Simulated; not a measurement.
# Pd3Pb, HSE06: a self-consistent calculation at fixed positions

Program: an electronic-structure code (development build), plane waves with its own PAW datasets. The cell is a known structure type with other elements put in, at an estimated volume. It was generated, and needn't be a real material.

## Input

Lengths are in Å, energies in eV and positions fractional. Keys for the starting density, mixing and convergence are left out.

```yaml
crystal:
  lattice:
    - [4.125643, 0.0, 0.0]
    - [0.0, 4.125643, 0.0]
    - [0.0, 0.0, 4.125643]
  atoms:
    - { symbol: Pd, position: [0.0, 0.5, 0.5] }
    - { symbol: Pd, position: [0.5, 0.0, 0.5] }
    - { symbol: Pd, position: [0.5, 0.5, 0.0] }
    - { symbol: Pb, position: [0.0, 0.0, 0.0] }
kpoints:
  mp_grid: { grid: [3, 3, 3], shift: [0, 0, 0] }
magnetization:
  spin_polarized: false
scf:
  occupations: { method: fermi_dirac, width: 0.0408 }
hamiltonian:
  pseudopotentials: { kind: paw }
  xc: hse06
basis:
  ecutwfc: 420
```

## Result

The hybrid ran on the mesh above. Its free energy and density were then corrected to a 4×4×4 mesh, by adding the change that a PBE run showed between the two meshes.

- Free energy: -32837.5401 eV per cell, -8209.3850 eV per atom (its zero depends on the PAW datasets)
- Valence electrons: 68
- k-points at the start of the run: 4
- Spin: not polarised

Electrons near each atom are the smooth valence density's integral over a sphere (radii in Å: Pd 1.40, Pb 1.40). The spheres may overlap, only waves up to 11 Å⁻¹ are summed, and the values aren't ionic charges.

| Atom | Electrons |
|---|---|
| Pd 1 | 17.28 |
| Pd 2 | 17.28 |
| Pd 3 | 17.28 |
| Pb 4 | 12.02 |

Long-wave Fourier components of the smooth valence density, as its integral over the cell times exp(-iG·r), in electrons:

| h k l | d, Å | Re | Im |
|---|---|---|---|
| 0 0 1 | 4.126 | -4.55 | 0.00 |
| 0 1 0 | 4.126 | -4.55 | 0.00 |
| 1 0 0 | 4.126 | -4.55 | 0.00 |
| 0 1 1 | 2.917 | -4.17 | 0.00 |
| 0 1 -1 | 2.917 | -4.17 | 0.00 |
| 1 0 1 | 2.917 | -4.17 | 0.00 |
| 1 0 -1 | 2.917 | -4.17 | 0.00 |
| 1 1 0 | 2.917 | -4.17 | 0.00 |
| 1 -1 0 | 2.917 | -4.17 | 0.00 |
| 1 1 1 | 2.382 | 33.7 | 0.00 |
| 1 1 -1 | 2.382 | 33.7 | 0.00 |
| 1 -1 1 | 2.382 | 33.7 | 0.00 |
| 1 -1 -1 | 2.382 | 33.7 | 0.00 |
| 0 0 2 | 2.063 | 27.8 | 0.00 |

This state isn't known to be the ground state.
